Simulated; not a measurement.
# B4Rh4As4, a composed functional: a self-consistent calculation at fixed positions

Program: an electronic-structure code (development build), plane waves with its own PAW datasets. The cell is a known structure type with other elements put in, then strained and with its atoms displaced. It was generated, and needn't be a real material.

## Input

Lengths are in Å, energies in eV and positions fractional. Keys for the starting density, mixing and convergence are left out.

```yaml
crystal:
  lattice:
    - [5.928886, 0.095324, 0.042674]
    - [0.060339, 3.513656, 0.033914]
    - [0.050685, 0.063636, 6.661306]
  atoms:
    - { symbol: B, position: [0.871368, 0.304104, 0.080366] }
    - { symbol: B, position: [0.66779, 0.744222, 0.558406] }
    - { symbol: B, position: [0.332955, 0.216865, 0.402892] }
    - { symbol: B, position: [0.175244, 0.732775, 0.939067] }
    - { symbol: Rh, position: [0.987533, 0.286343, 0.665722] }
    - { symbol: Rh, position: [0.508592, 0.771283, 0.187882] }
    - { symbol: Rh, position: [0.445005, 0.269326, 0.822864] }
    - { symbol: Rh, position: [0.986637, 0.69347, 0.301148] }
    - { symbol: As, position: [0.251718, 0.306595, 0.104708] }
    - { symbol: As, position: [0.282897, 0.787512, 0.624693] }
    - { symbol: As, position: [0.713493, 0.228471, 0.396751] }
    - { symbol: As, position: [0.740919, 0.740175, 0.874963] }
kpoints:
  mp_grid: { grid: [3, 5, 3], shift: [0.5, 0.0, 0.5] }
magnetization:
  spin_polarized: false
scf:
  occupations: { method: fermi_dirac }
  lower_state_search: "off"
hamiltonian:
  pseudopotentials: { kind: paw }
  xc: { exchange: r2scan, correlation: pbe }
basis:
  ecutwfc: 500
```

## Result

- Free energy: -45729.4029 eV per cell, -3810.7836 eV per atom (its zero depends on the PAW datasets)
- Energy extrapolated to zero smearing: -45729.3133 eV per cell
- Valence electrons: 140
- k-points at the start of the run: 23
- Spin: not polarised

Electrons near each atom are the smooth valence density's integral over a sphere (radii in Å: B 1.15, Rh 1.40, As 1.40). The spheres may overlap, only waves up to 11 Å⁻¹ are summed, and the values aren't ionic charges.

| Atom | Electrons |
|---|---|
| B 1 | 2.72 |
| B 2 | 2.94 |
| B 3 | 2.83 |
| B 4 | 2.93 |
| Rh 5 | 16.52 |
| Rh 6 | 16.73 |
| Rh 7 | 16.91 |
| Rh 8 | 16.63 |
| As 9 | 15.41 |
| As 10 | 14.79 |
| As 11 | 14.96 |
| As 12 | 14.59 |

Long-wave Fourier components of the smooth valence density, as its integral over the cell times exp(-iG·r), in electrons:

| h k l | d, Å | Re | Im |
|---|---|---|---|
| 0 0 1 | 6.660 | 0.05 | 0.14 |
| 1 0 0 | 5.926 | -5.46 | -2.32 |
| 1 0 1 | 4.459 | -10.5 | -6.00 |
| 1 0 -1 | 4.396 | -18.9 | -4.62 |
| 0 1 0 | 3.512 | -7.73 | 0.14 |
| 0 0 2 | 3.330 | -21.1 | -2.03 |
| 0 1 1 | 3.131 | 6.10 | 3.65 |
| 0 1 -1 | 3.083 | -14.7 | 0.58 |
| 1 1 0 | 3.066 | -12.5 | -0.05 |
| 1 -1 0 | 2.978 | -2.99 | 2.95 |
| 2 0 0 | 2.963 | -0.14 | 8.11 |
| 1 0 2 | 2.921 | -32.0 | -3.61 |
| 1 0 -2 | 2.885 | 30.8 | 5.27 |
| 1 1 1 | 2.811 | -16.6 | 7.33 |

This state isn't known to be the ground state.
